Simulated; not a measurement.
# LiSiC4N4, r2SCAN: a self-consistent calculation at fixed positions

Program: an electronic-structure code (development build), plane waves with its own PAW datasets. The cell is a known structure type with other elements put in, then strained and with its atoms displaced. It was generated, and needn't be a real material.

## Input

Lengths are in Å, energies in eV and positions fractional. Keys for the starting density, mixing and convergence are left out.

```yaml
crystal:
  lattice:
    - [5.539076, 0.120701, -0.019973]
    - [0.120701, 5.963898, 0.202809]
    - [-0.019973, 0.202809, 5.976516]
  atoms:
    - { symbol: Li, position: [0.499643, 0.499403, 0.505406] }
    - { symbol: Si, position: [0.98942, 0.989715, 0.000574] }
    - { symbol: C, position: [0.831447, 0.155445, 0.17027] }
    - { symbol: C, position: [0.165413, 0.166229, 0.826271] }
    - { symbol: C, position: [0.168978, 0.829552, 0.165017] }
    - { symbol: C, position: [0.833746, 0.837501, 0.828585] }
    - { symbol: "N", position: [0.717075, 0.284938, 0.286986] }
    - { symbol: "N", position: [0.279434, 0.286258, 0.707371] }
    - { symbol: "N", position: [0.290396, 0.707197, 0.294071] }
    - { symbol: "N", position: [0.712282, 0.710901, 0.711166] }
kpoints:
  mp_grid: { grid: [3, 3, 3], shift: [0.5, 0.5, 0.5] }
magnetization:
  spin_polarized: false
scf:
  occupations: { method: fermi_dirac }
  lower_state_search: "off"
hamiltonian:
  pseudopotentials: { kind: paw }
  xc: r2scan
basis:
  ecutwfc: 500
```

## Result

- Free energy: -3385.1267 eV per cell, -338.5127 eV per atom (its zero depends on the PAW datasets)
- Energy extrapolated to zero smearing: -3385.0234 eV per cell
- Valence electrons: 43
- k-points at the start of the run: 14
- Spin: not polarised

Electrons near each atom are the smooth valence density's integral over a sphere (radii in Å: Li 1.40, Si 1.40, C 1.06, N 1.02). The spheres may overlap, only waves up to 11 Å⁻¹ are summed, and the values aren't ionic charges.

| Atom | Electrons |
|---|---|
| Li 1 | 2.89 |
| Si 2 | 5.79 |
| C 3 | 4.60 |
| C 4 | 4.72 |
| C 5 | 4.75 |
| C 6 | 4.48 |
| N 7 | 5.06 |
| N 8 | 5.21 |
| N 9 | 5.14 |
| N 10 | 4.97 |

Long-wave Fourier components of the smooth valence density, as its integral over the cell times exp(-iG·r), in electrons:

| h k l | d, Å | Re | Im |
|---|---|---|---|
| 0 0 1 | 5.966 | 2.24 | 0.14 |
| 0 1 0 | 5.949 | 2.97 | 0.29 |
| 1 0 0 | 5.535 | 2.89 | 0.19 |
| 0 1 1 | 4.364 | 8.28 | 0.24 |
| 1 1 0 | 4.141 | 7.88 | 0.35 |
| 1 0 -1 | 4.076 | 7.56 | 0.20 |
| 0 1 -1 | 4.076 | 7.87 | 0.28 |
| 1 0 1 | 4.040 | 7.82 | 0.55 |
| 1 -1 0 | 3.970 | 7.78 | 0.69 |
| 1 1 1 | 3.469 | 1.17 | -19.9 |
| 1 -1 -1 | 3.387 | 0.19 | -20.2 |
| 1 1 -1 | 3.339 | 0.23 | 20.1 |
| 1 -1 1 | 3.228 | 0.53 | 19.2 |
| 0 0 2 | 2.983 | -13.4 | -0.34 |

This state isn't known to be the ground state.
